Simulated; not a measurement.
# Ba2Sb2Li2Ru2F6, r2SCAN: a self-consistent calculation at fixed positions

Program: an electronic-structure code (development build), plane waves with its own PAW datasets. The cell is a stack of two films. It was generated, and needn't be a real material.

## Input

Lengths are in Å, energies in eV and positions fractional. Keys for the starting density, mixing and convergence are left out.

```yaml
crystal:
  lattice:
    - [5.119583, -0.055692, -0.066422]
    - [-2.302721, -4.316197, 0.001516]
    - [-0.169768, 0.088171, 13.448061]
  atoms:
    - { symbol: Ba, position: [0.356616, 0.592823, 0.085279] }
    - { symbol: Ba, position: [0.313388, 0.584617, 0.397857] }
    - { symbol: Sb, position: [0.684806, 0.256252, 0.231576] }
    - { symbol: Sb, position: [0.988639, 0.914814, 0.554182] }
    - { symbol: Li, position: [0.013537, 0.890614, 0.235578] }
    - { symbol: Li, position: [0.655938, 0.230184, 0.556589] }
    - { symbol: Ru, position: [0.426981, 0.987228, 0.754881] }
    - { symbol: Ru, position: [0.023339, 0.278452, 0.92246] }
    - { symbol: F, position: [0.271481, 0.703913, 0.904125] }
    - { symbol: F, position: [0.200174, 0.168153, 0.797471] }
    - { symbol: F, position: [0.07141, 0.642007, 0.682417] }
    - { symbol: F, position: [0.823718, 0.843067, 0.962726] }
    - { symbol: F, position: [0.676033, 0.777264, 0.722353] }
    - { symbol: F, position: [0.747385, 0.273074, 0.846103] }
kpoints:
  mp_grid: { grid: [4, 4, 2], shift: [0.5, 0.0, 0.5] }
magnetization:
  spin_polarized: false
scf:
  occupations: { method: fermi_dirac }
  lower_state_search: "off"
hamiltonian:
  pseudopotentials: { kind: paw }
  xc: r2scan
basis:
  ecutwfc: 500
```

## Result

- Free energy: -41975.0747 eV per cell, -2998.2196 eV per atom (its zero depends on the PAW datasets)
- Energy extrapolated to zero smearing: -41974.8883 eV per cell
- Valence electrons: 130
- k-points at the start of the run: 16
- Spin: not polarised

Electrons near each atom are the smooth valence density's integral over a sphere (radii in Å: Ba 1.40, Sb 1.40, Li 1.40, Ru 1.40, F 0.96). The spheres may overlap, only waves up to 11 Å⁻¹ are summed, and the values aren't ionic charges.

| Atom | Electrons |
|---|---|
| Ba 1 | 7.44 |
| Ba 2 | 7.35 |
| Sb 3 | 13.20 |
| Sb 4 | 12.99 |
| Li 5 | 2.56 |
| Li 6 | 2.54 |
| Ru 7 | 15.21 |
| Ru 8 | 15.94 |
| F 9 | 6.78 |
| F 10 | 6.77 |
| F 11 | 6.68 |
| F 12 | 6.73 |
| F 13 | 6.67 |
| F 14 | 6.91 |

Long-wave Fourier components of the smooth valence density, as its integral over the cell times exp(-iG·r), in electrons:

| h k l | d, Å | Re | Im |
|---|---|---|---|
| 0 0 1 | 13.444 | 14.6 | 32.0 |
| 0 0 2 | 6.722 | -13.9 | 11.6 |
| 1 0 0 | 4.542 | 9.76 | -1.31 |
| 0 0 3 | 4.481 | -8.16 | 14.1 |
| 1 0 -1 | 4.341 | -9.99 | -8.12 |
| 0 1 0 | 4.341 | 12.5 | -0.80 |
| 1 -1 0 | 4.273 | -12.6 | 8.48 |
| 1 0 1 | 4.266 | 10.1 | 7.48 |
| 0 1 -1 | 4.146 | 0.98 | -29.9 |
| 0 1 1 | 4.115 | -15.3 | 4.85 |
| 1 -1 -1 | 4.089 | -6.50 | 18.9 |
| 1 -1 1 | 4.056 | -7.61 | 17.0 |
| 1 0 -2 | 3.814 | 16.7 | -7.25 |
| 1 0 2 | 3.714 | 30.3 | -1.82 |

This state isn't known to be the ground state.
